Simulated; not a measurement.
# PbAs, a composed functional: a self-consistent calculation at fixed positions

Program: an electronic-structure code (development build), plane waves with its own PAW datasets. The cell is a known structure type with other elements put in, then strained and with its atoms displaced. It was generated, and needn't be a real material.

## Input

Lengths are in Å, energies in eV and positions fractional. Keys for the starting density, mixing and convergence are left out.

```yaml
crystal:
  lattice:
    - [-0.029033, 2.943843, 2.956461]
    - [2.871965, 0.02953, 2.897898]
    - [2.87485, 2.888166, 0.026644]
  atoms:
    - { symbol: Pb, position: [0.010313, 0.992815, 0.943096] }
    - { symbol: As, position: [0.457874, 0.587935, 0.504056] }
kpoints:
  mp_grid: { grid: [5, 5, 5], shift: [0.0, 0.0, 0.5] }
magnetization:
  spin_polarized: false
scf:
  occupations: { method: cold, width: 0.0754 }
  lower_state_search: "off"
hamiltonian:
  pseudopotentials: { kind: paw }
  xc:
    exchange: { pbe: { weight: 1.0, kappa: 1.053, mu: 0.1911 } }
    correlation: lyp
basis:
  ecutwfc: 420
```

## Result

- Free energy: -16691.0838 eV per cell, -8345.5419 eV per atom (its zero depends on the PAW datasets)
- Energy extrapolated to zero smearing: -16691.0835 eV per cell
- Valence electrons: 29
- k-points at the start of the run: 63
- Spin: not polarised

Electrons near each atom are the smooth valence density's integral over a sphere (radii in Å: Pb 1.40, As 1.40). The spheres may overlap, only waves up to 11 Å⁻¹ are summed, and the values aren't ionic charges.

| Atom | Electrons |
|---|---|
| Pb 1 | 12.15 |
| As 2 | 14.17 |

Long-wave Fourier components of the smooth valence density, as its integral over the cell times exp(-iG·r), in electrons:

| h k l | d, Å | Re | Im |
|---|---|---|---|
| 1 0 0 | 3.405 | -2.13 | -3.38 |
| 1 1 1 | 3.360 | -2.43 | 6.07 |
| 0 0 1 | 3.319 | -3.01 | 3.14 |
| 0 1 0 | 3.315 | -0.91 | 5.98 |
| 1 1 0 | 2.913 | 16.7 | -2.96 |
| 1 0 1 | 2.900 | 16.5 | 4.42 |
| 0 1 1 | 2.888 | 14.9 | -2.61 |
| 2 1 1 | 2.086 | 11.8 | 0.88 |
| 1 0 -1 | 2.062 | 11.1 | 0.27 |
| 1 -1 0 | 2.055 | 9.43 | 4.84 |
| 1 2 1 | 2.040 | 8.78 | -3.88 |
| 1 1 2 | 2.037 | 10.2 | 0.40 |
| 0 1 -1 | 2.026 | 10.4 | -4.97 |
| 2 1 0 | 1.775 | -2.89 | -0.20 |

This state isn't known to be the ground state.
